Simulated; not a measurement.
# Mn2Cl6Cs2, r2SCAN: a self-consistent calculation at fixed positions

Program: an electronic-structure code (development build), plane waves with its own PAW datasets. The cell is a known structure type with other elements put in, at an estimated volume. It was generated, and needn't be a real material.

## Input

Lengths are in Å, energies in eV and positions fractional. Keys for the starting density, mixing and convergence are left out.

```yaml
crystal:
  lattice:
    - [0.0, 5.25896755, 5.25896755]
    - [5.25896755, 0.0, 5.25896755]
    - [5.25896755, 5.25896755, 0.0]
  atoms:
    - { symbol: Mn, position: [0.0, 0.0, 0.0], spin: 5.0 }
    - { symbol: Mn, position: [0.5, 0.5, 0.5], spin: -5.0 }
    - { symbol: Cl, position: [0.75, 0.25, 0.25] }
    - { symbol: Cl, position: [0.25, 0.75, 0.75] }
    - { symbol: Cl, position: [0.25, 0.75, 0.25] }
    - { symbol: Cl, position: [0.75, 0.25, 0.75] }
    - { symbol: Cl, position: [0.25, 0.25, 0.75] }
    - { symbol: Cl, position: [0.75, 0.75, 0.25] }
    - { symbol: Cs, position: [0.25, 0.25, 0.25] }
    - { symbol: Cs, position: [0.75, 0.75, 0.75] }
kpoints:
  mp_grid: { grid: [3, 3, 3], shift: [0.0, 0.0, 0.0] }
magnetization:
  spin_polarized: true
scf:
  occupations: { method: fermi_dirac }
hamiltonian:
  pseudopotentials: { kind: paw }
  xc: r2scan
basis:
  ecutwfc: 500
```

## Result

- Free energy: -25700.1926 eV per cell, -2570.0193 eV per atom (its zero depends on the PAW datasets)
- Energy extrapolated to zero smearing: -25700.1926 eV per cell
- Valence electrons: 90
- k-points at the start of the run: 4
- Spin: collinear
- Total spin moment of the cell: about 0.0 μB

Electrons near each atom are the smooth valence density's integral over a sphere (radii in Å: Mn 1.40, Cl 1.28, Cs 1.40). The spheres may overlap, only waves up to 11 Å⁻¹ are summed, and the values aren't ionic charges. The spin moments are the program's own, from other spheres that don't overlap.

| Atom | Electrons | Spin moment, μB |
|---|---|---|
| Mn 1 | 13.63 | 4.51 |
| Mn 2 | 13.63 | -4.51 |
| Cl 3 | 6.23 | 0.00 |
| Cl 4 | 6.23 | 0.00 |
| Cl 5 | 6.23 | 0.00 |
| Cl 6 | 6.23 | 0.00 |
| Cl 7 | 6.23 | 0.00 |
| Cl 8 | 6.23 | 0.00 |
| Cs 9 | 6.67 | 0.00 |
| Cs 10 | 6.67 | 0.00 |

Long-wave Fourier components of the smooth valence density, as the integral over the cell of the density times exp(-iG·r), in electrons:

| h k l | d, Å | Re | Im |
|---|---|---|---|
| 0 1 1 | 5.259 | 24.9 | 0.00 |
| 1 0 1 | 5.259 | 24.9 | 0.00 |
| 1 1 0 | 5.259 | 24.9 | 0.00 |
| 0 1 -1 | 3.719 | 22.1 | 0.00 |
| 1 0 -1 | 3.719 | 22.1 | 0.00 |
| 1 1 2 | 3.719 | 22.1 | 0.00 |
| 1 2 1 | 3.719 | 22.1 | 0.00 |
| 1 -1 0 | 3.719 | 22.1 | 0.00 |
| 2 1 1 | 3.719 | 22.1 | 0.00 |
| 0 0 2 | 3.036 | -7.00 | 0.00 |
| 0 2 0 | 3.036 | -7.00 | 0.00 |
| 2 0 0 | 3.036 | -7.00 | 0.00 |
| 2 2 2 | 3.036 | -7.00 | 0.00 |
| 0 2 2 | 2.630 | 40.3 | 0.00 |

This state isn't known to be the ground state.
